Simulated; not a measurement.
# CuNiO2, PBE with spin-orbit coupling: a self-consistent calculation at fixed positions

Program: an electronic-structure code (development build), plane waves with its own PAW datasets. The cell is a known structure type with other elements put in, then strained and with its atoms displaced. It was generated, and needn't be a real material.

## Input

Lengths are in Å, energies in eV and positions fractional. Keys for the starting density, mixing and convergence are left out.

```yaml
crystal:
  lattice:
    - [0.693034, -2.81076, -0.000288]
    - [5.353101, 2.810532, -0.000462]
    - [-0.693285, 1.320141, 2.479973]
  atoms:
    - { symbol: Cu, position: [0.971669, 0.989949, 0.959853], spin: 1, spin_axis: [0.2394, -0.97092, -0.0001] }
    - { symbol: Ni, position: [0.028303, 0.513596, 0.529843], spin: 2, spin_axis: [0.2394, -0.97092, -0.0001] }
    - { symbol: O, position: [0.197585, 0.313746, 0.109444] }
    - { symbol: O, position: [0.755841, 0.677734, 0.879113] }
kpoints:
  mp_grid: { grid: [7, 3, 7], shift: [0.0, 0.0, 0.0] }
magnetization:
  noncollinear: true
  spin_orbit: true
scf:
  occupations: { method: fermi_dirac }
hamiltonian:
  pseudopotentials: { kind: paw_fr }
  xc: pbe
basis:
  ecutwfc: 420
```

## Result

- Free energy: -13598.0240 eV per cell, -3399.5060 eV per atom (its zero depends on the PAW datasets)
- Energy extrapolated to zero smearing: -13597.9910 eV per cell
- Valence electrons: 49
- k-points at the start of the run: 147
- Spin: spinor wavefunctions
- Total spin moment of the cell: about (0.2, -0.9, 0.0) μB

Electrons near each atom are the smooth valence density's integral over a sphere (radii in Å: Cu 1.40, Ni 1.38, O 0.95). The spheres may overlap, only waves up to 11 Å⁻¹ are summed, and the values aren't ionic charges. The spin moments are the program's own, under a smooth weight round each atom that overlaps its neighbours', so an atom can show some of a neighbour's spin and they needn't add up to the total.

| Atom | Electrons | Spin moment (x, y, z), μB |
|---|---|---|
| Cu 1 | 18.91 | 0.00, 0.01, 0.00 |
| Ni 2 | 18.32 | 0.20, -0.80, 0.00 |
| O 3 | 5.62 | 0.03, -0.13, 0.00 |
| O 4 | 5.74 | 0.04, -0.18, 0.00 |

Long-wave Fourier components of the smooth valence density, as its integral over the cell times exp(-iG·r), in electrons:

| h k l | d, Å | Re | Im |
|---|---|---|---|
| 0 1 0 | 5.810 | -3.52 | 2.35 |
| 0 2 0 | 2.905 | 21.6 | -0.74 |
| 1 0 -1 | 2.481 | 6.90 | -0.41 |
| 1 -1 0 | 2.481 | 7.14 | 3.36 |
| 0 0 1 | 2.480 | 6.48 | 5.76 |
| 1 -1 -1 | 2.409 | 26.4 | -0.50 |
| 1 0 0 | 2.409 | 25.8 | 0.40 |
| 0 1 -1 | 2.408 | 26.7 | -1.21 |
| 1 1 -1 | 2.173 | 17.4 | -1.77 |
| 1 -2 0 | 2.173 | 17.5 | -0.01 |
| 0 1 1 | 2.172 | 16.2 | 0.36 |
| 1 -2 -1 | 2.035 | -5.10 | -4.55 |
| 1 1 0 | 2.035 | -4.87 | 4.52 |
| 0 2 -1 | 2.035 | -5.19 | -1.72 |

This state isn't known to be the ground state.
